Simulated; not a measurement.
# Sm2S4Rb2, PBEsol: a self-consistent calculation at fixed positions

Program: an electronic-structure code (development build), plane waves with its own PAW datasets. The cell is strained, with displaced atoms. It was generated, and needn't be a real material.

## Input

Lengths are in Å, energies in eV and positions fractional. Keys for the starting density, mixing and convergence are left out.

```yaml
crystal:
  lattice:
    - [6.217453, 3.344888, -0.112419]
    - [-2.203073, 3.571074, -0.009979]
    - [-0.028995, -2.418667, 7.749916]
  atoms:
    - { symbol: Sm, position: [0.265555, 0.710171, 0.511194] }
    - { symbol: Sm, position: [0.731864, 0.344833, 0.537442] }
    - { symbol: S, position: [0.167054, 0.269158, 0.697307] }
    - { symbol: S, position: [0.567528, 0.892502, 0.673623] }
    - { symbol: S, position: [0.431485, 0.108377, 0.264699] }
    - { symbol: S, position: [0.890466, 0.621683, 0.321272] }
    - { symbol: Rb, position: [0.012881, 0.086205, 0.043964] }
    - { symbol: Rb, position: [0.525066, 0.570422, 0.021303] }
kpoints:
  mp_grid: { grid: [3, 5, 3], shift: [0.5, 0.5, 0.0] }
magnetization:
  spin_polarized: false
scf:
  occupations: { method: gaussian, width: 0.0165 }
  lower_state_search: "off"
hamiltonian:
  pseudopotentials: { kind: paw }
  xc: pbesol
basis:
  ecutwfc: 420
```

## Result

- Free energy: -26265.1347 eV per cell, -3283.1418 eV per atom (its zero depends on the PAW datasets)
- Energy extrapolated to zero smearing: -26265.1253 eV per cell
- Valence electrons: 74
- k-points at the start of the run: 23
- Spin: not polarised

Electrons near each atom are the smooth valence density's integral over a sphere (radii in Å: Sm 1.40, S 1.32, Rb 1.40). The spheres may overlap, only waves up to 11 Å⁻¹ are summed, and the values aren't ionic charges.

| Atom | Electrons |
|---|---|
| Sm 1 | 13.87 |
| Sm 2 | 13.70 |
| S 3 | 5.29 |
| S 4 | 5.57 |
| S 5 | 5.29 |
| S 6 | 5.30 |
| Rb 7 | 7.48 |
| Rb 8 | 7.52 |

Long-wave Fourier components of the smooth valence density, as its integral over the cell times exp(-iG·r), in electrons:

| h k l | d, Å | Re | Im |
|---|---|---|---|
| 0 0 1 | 7.723 | -20.0 | 0.70 |
| 1 0 0 | 6.933 | -5.83 | -0.80 |
| 1 0 -1 | 5.696 | 1.52 | 2.16 |
| 1 0 1 | 4.750 | 3.28 | -1.71 |
| 0 1 -1 | 4.049 | 5.59 | -2.59 |
| 0 1 0 | 4.036 | -6.25 | -0.18 |
| 0 0 2 | 3.862 | 18.5 | -12.4 |
| 1 0 -2 | 3.667 | -1.69 | -1.41 |
| 1 -1 0 | 3.658 | -8.43 | -0.82 |
| 1 -1 1 | 3.511 | 17.1 | 4.96 |
| 1 1 -1 | 3.481 | -8.76 | -3.52 |
| 2 0 0 | 3.466 | -6.15 | -2.23 |
| 2 0 -1 | 3.400 | 16.6 | 5.55 |
| 1 1 0 | 3.340 | 13.5 | -9.47 |

This state isn't known to be the ground state.
